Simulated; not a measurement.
# BaNbO3, PBE0: a self-consistent calculation at fixed positions

Program: an electronic-structure code (development build), plane waves with its own PAW datasets. The cell is a known structure type with other elements put in, at an estimated volume. It was generated, and needn't be a real material.

## Input

Lengths are in Å, energies in eV and positions fractional. Keys for the starting density, mixing and convergence are left out.

```yaml
crystal:
  lattice:
    - [4.242008, 0.0, 0.0]
    - [0.0, 4.242008, 0.0]
    - [0.0, 0.0, 4.242008]
  atoms:
    - { symbol: Ba, position: [0.0, 0.0, 0.0] }
    - { symbol: Nb, position: [0.5, 0.5, 0.5], spin: 1.0 }
    - { symbol: O, position: [0.5, 0.5, 0.0] }
    - { symbol: O, position: [0.0, 0.5, 0.5] }
    - { symbol: O, position: [0.5, 0.0, 0.5] }
kpoints:
  mp_grid: { grid: [4, 4, 4], shift: [0, 0, 0] }
magnetization:
  spin_polarized: true
scf:
  occupations: { method: gaussian, width: 0.0237 }
hamiltonian:
  pseudopotentials: { kind: paw }
  xc: pbe0
basis:
  ecutwfc: 420
```

## Result

- Free energy: -12215.3947 eV per cell, -2443.0789 eV per atom (its zero depends on the PAW datasets)
- Energy extrapolated to zero smearing: -12215.3945 eV per cell
- Valence electrons: 41
- k-points at the start of the run: 10
- Spin: collinear
- Total spin moment of the cell: about 0.9 μB

Electrons near each atom are the smooth valence density's integral over a sphere (radii in Å: Ba 1.40, Nb 1.40, O 0.95). The spheres may overlap, only waves up to 11 Å⁻¹ are summed, and the values aren't ionic charges. The spin moments are the program's own, from other spheres that don't overlap.

| Atom | Electrons | Spin moment, μB |
|---|---|---|
| Ba 1 | 7.33 | 0.01 |
| Nb 2 | 11.35 | 0.47 |
| O 3 | 5.70 | -0.01 |
| O 4 | 5.70 | -0.01 |
| O 5 | 5.70 | -0.01 |

Long-wave Fourier components of the smooth valence density, as its integral over the cell times exp(-iG·r), in electrons:

| h k l | d, Å | Re | Im |
|---|---|---|---|
| 0 0 1 | 4.242 | -8.64 | 0.00 |
| 0 1 0 | 4.242 | -8.64 | 0.00 |
| 1 0 0 | 4.242 | -8.64 | 0.00 |
| 0 1 1 | 3.000 | 5.47 | 0.00 |
| 0 1 -1 | 3.000 | 5.47 | 0.00 |
| 1 0 1 | 3.000 | 5.47 | 0.00 |
| 1 0 -1 | 3.000 | 5.47 | 0.00 |
| 1 1 0 | 3.000 | 5.47 | 0.00 |
| 1 -1 0 | 3.000 | 5.47 | 0.00 |
| 1 1 1 | 2.449 | 8.55 | 0.00 |
| 1 1 -1 | 2.449 | 8.55 | 0.00 |
| 1 -1 1 | 2.449 | 8.55 | 0.00 |
| 1 -1 -1 | 2.449 | 8.55 | 0.00 |
| 0 0 2 | 2.121 | 15.2 | 0.00 |

This state isn't known to be the ground state.
